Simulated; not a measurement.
# I2Cd4As6, a composed functional: a self-consistent calculation at fixed positions

Program: an electronic-structure code (development build), plane waves with its own PAW datasets. The cell is strained, with displaced atoms. It was generated, and needn't be a real material.

## Input

Lengths are in Å, energies in eV and positions fractional. Keys for the starting density, mixing and convergence are left out.

```yaml
crystal:
  lattice:
    - [4.148943, 4.744163, -0.053929]
    - [4.145363, -4.741015, 0.073673]
    - [1.426626, 0.10449, -7.664417]
  atoms:
    - { symbol: I, position: [0.604948, 0.86779, 0.973973] }
    - { symbol: I, position: [0.873947, 0.634113, 0.468846] }
    - { symbol: Cd, position: [0.161299, 0.86543, 0.009592] }
    - { symbol: Cd, position: [0.851662, 0.139706, 0.501941] }
    - { symbol: Cd, position: [0.645076, 0.346973, 0.914122] }
    - { symbol: Cd, position: [0.353163, 0.621474, 0.432711] }
    - { symbol: As, position: [0.192961, 0.075947, 0.685746] }
    - { symbol: As, position: [0.058922, 0.176574, 0.192688] }
    - { symbol: As, position: [0.035097, 0.440555, 0.957394] }
    - { symbol: As, position: [0.45592, 0.029252, 0.453328] }
    - { symbol: As, position: [0.425511, 0.33934, 0.239814] }
    - { symbol: As, position: [0.332184, 0.421002, 0.733488] }
kpoints:
  mp_grid: { grid: [3, 3, 3], shift: [0.0, 0.0, 0.0] }
magnetization:
  spin_polarized: false
scf:
  occupations: { method: methfessel_paxton, width: 0.0174 }
  lower_state_search: "off"
hamiltonian:
  pseudopotentials: { kind: paw }
  xc: { exchange: r2scan, correlation: pbesol }
basis:
  ecutwfc: 500
```

## Result

- Free energy: -77407.8354 eV per cell, -6450.6530 eV per atom (its zero depends on the PAW datasets)
- Energy extrapolated to zero smearing: -77407.8354 eV per cell
- Valence electrons: 204
- k-points at the start of the run: 14
- Spin: not polarised

Electrons near each atom are the smooth valence density's integral over a sphere (radii in Å: I 1.40, Cd 1.40, As 1.40). The spheres may overlap, only waves up to 11 Å⁻¹ are summed, and the values aren't ionic charges.

| Atom | Electrons |
|---|---|
| I 1 | 15.16 |
| I 2 | 15.14 |
| Cd 3 | 18.73 |
| Cd 4 | 18.74 |
| Cd 5 | 18.76 |
| Cd 6 | 18.86 |
| As 7 | 14.28 |
| As 8 | 14.21 |
| As 9 | 14.23 |
| As 10 | 14.24 |
| As 11 | 14.17 |
| As 12 | 14.32 |

Long-wave Fourier components of the smooth valence density, as its integral over the cell times exp(-iG·r), in electrons:

| h k l | d, Å | Re | Im |
|---|---|---|---|
| 0 0 1 | 7.666 | -1.97 | -0.07 |
| 0 1 0 | 6.197 | -0.07 | -24.0 |
| 1 0 0 | 6.171 | -4.10 | -23.1 |
| 1 0 1 | 5.216 | 3.72 | -1.31 |
| 0 1 1 | 5.128 | 0.14 | -4.22 |
| 1 -1 0 | 4.741 | 2.51 | 2.47 |
| 0 1 -1 | 4.560 | -7.37 | 2.20 |
| 1 0 -1 | 4.481 | 6.28 | -0.67 |
| 1 -1 1 | 4.082 | 2.81 | -18.5 |
| 1 1 0 | 4.079 | 15.4 | -2.83 |
| 1 -1 -1 | 3.985 | -12.7 | -15.4 |
| 1 1 1 | 3.905 | 1.01 | -9.78 |
| 0 0 2 | 3.833 | 51.0 | 23.9 |
| 1 0 2 | 3.507 | -7.52 | 7.89 |

This state isn't known to be the ground state.
